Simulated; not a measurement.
# Na6O5Pb, PBE: a self-consistent calculation at fixed positions

Program: an electronic-structure code (development build), plane waves with its own PAW datasets. The cell matches entry 1528145 of the Crystallography Open Database, at 1.009 times its volume per atom.

## Input

Lengths are in Å, energies in eV and positions fractional. Keys for the starting density, mixing and convergence are left out.

```yaml
crystal:
  lattice:
    - [0.0, 0.0, 5.561278]
    - [3.864812, -3.864812, 2.780639]
    - [3.864812, 3.864812, -2.780639]
  atoms:
    - { symbol: Na, position: [0.283, 0.0, 0.586] }
    - { symbol: Na, position: [0.283, 0.414, 0.0] }
    - { symbol: Na, position: [0.697, 0.0, 0.414] }
    - { symbol: Na, position: [0.697, 0.586, 0.0] }
    - { symbol: O, position: [0.0, 0.272, 0.272] }
    - { symbol: O, position: [0.272, 0.728, 0.272] }
    - { symbol: O, position: [0.0, 0.728, 0.728] }
    - { symbol: O, position: [0.728, 0.272, 0.728] }
    - { symbol: O, position: [0.45, 0.0, 0.0] }
    - { symbol: Na, position: [0.75, 0.5, 0.5] }
    - { symbol: Na, position: [0.25, 0.5, 0.5] }
    - { symbol: Pb, position: [0.06, 0.0, 0.0] }
kpoints:
  mp_grid: { grid: [4, 4, 4], shift: [0.0, 0.5, 0.5] }
magnetization:
  spin_polarized: false
scf:
  occupations: { method: fermi_dirac }
  lower_state_search: "off"
hamiltonian:
  pseudopotentials: { kind: paw }
  xc: pbe
basis:
  ecutwfc: 420
```

## Result

- Free energy: -23664.1613 eV per cell, -1972.0134 eV per atom (its zero depends on the PAW datasets)
- Energy extrapolated to zero smearing: -23664.1613 eV per cell
- Valence electrons: 98
- k-points at the start of the run: 11
- Spin: not polarised

Electrons near each atom are the smooth valence density's integral over a sphere (radii in Å: Na 1.40, O 0.95, Pb 1.40). The spheres may overlap, only waves up to 11 Å⁻¹ are summed, and the values aren't ionic charges.

| Atom | Electrons |
|---|---|
| Na 1 | 8.48 |
| Na 2 | 8.48 |
| Na 3 | 8.48 |
| Na 4 | 8.48 |
| O 5 | 5.64 |
| O 6 | 5.64 |
| O 7 | 5.64 |
| O 8 | 5.64 |
| O 9 | 5.62 |
| Na 10 | 8.63 |
| Na 11 | 8.63 |
| Pb 12 | 12.28 |

Long-wave Fourier components of the smooth valence density, as the integral over the cell of the density times exp(-iG·r), in electrons:

| h k l | d, Å | Re | Im |
|---|---|---|---|
| 0 0 1 | 5.466 | 0.03 | 0.00 |
| 0 1 0 | 5.466 | 0.03 | 0.00 |
| 1 0 0 | 4.514 | 5.55 | -5.93 |
| 1 0 -1 | 4.514 | 5.55 | -5.93 |
| 1 1 0 | 4.514 | 5.55 | -5.93 |
| 1 1 -1 | 4.514 | 5.55 | -5.93 |
| 0 1 1 | 3.865 | 4.42 | 0.00 |
| 0 1 -1 | 3.865 | 4.42 | 0.00 |
| 1 0 1 | 2.936 | -1.55 | -3.70 |
| 1 0 -2 | 2.936 | -1.55 | -3.70 |
| 1 1 1 | 2.936 | -1.55 | -3.70 |
| 1 1 -2 | 2.936 | -1.55 | -3.70 |
| 1 2 0 | 2.936 | -1.55 | -3.70 |
| 1 2 -1 | 2.936 | -1.55 | -3.70 |

This state isn't known to be the ground state.
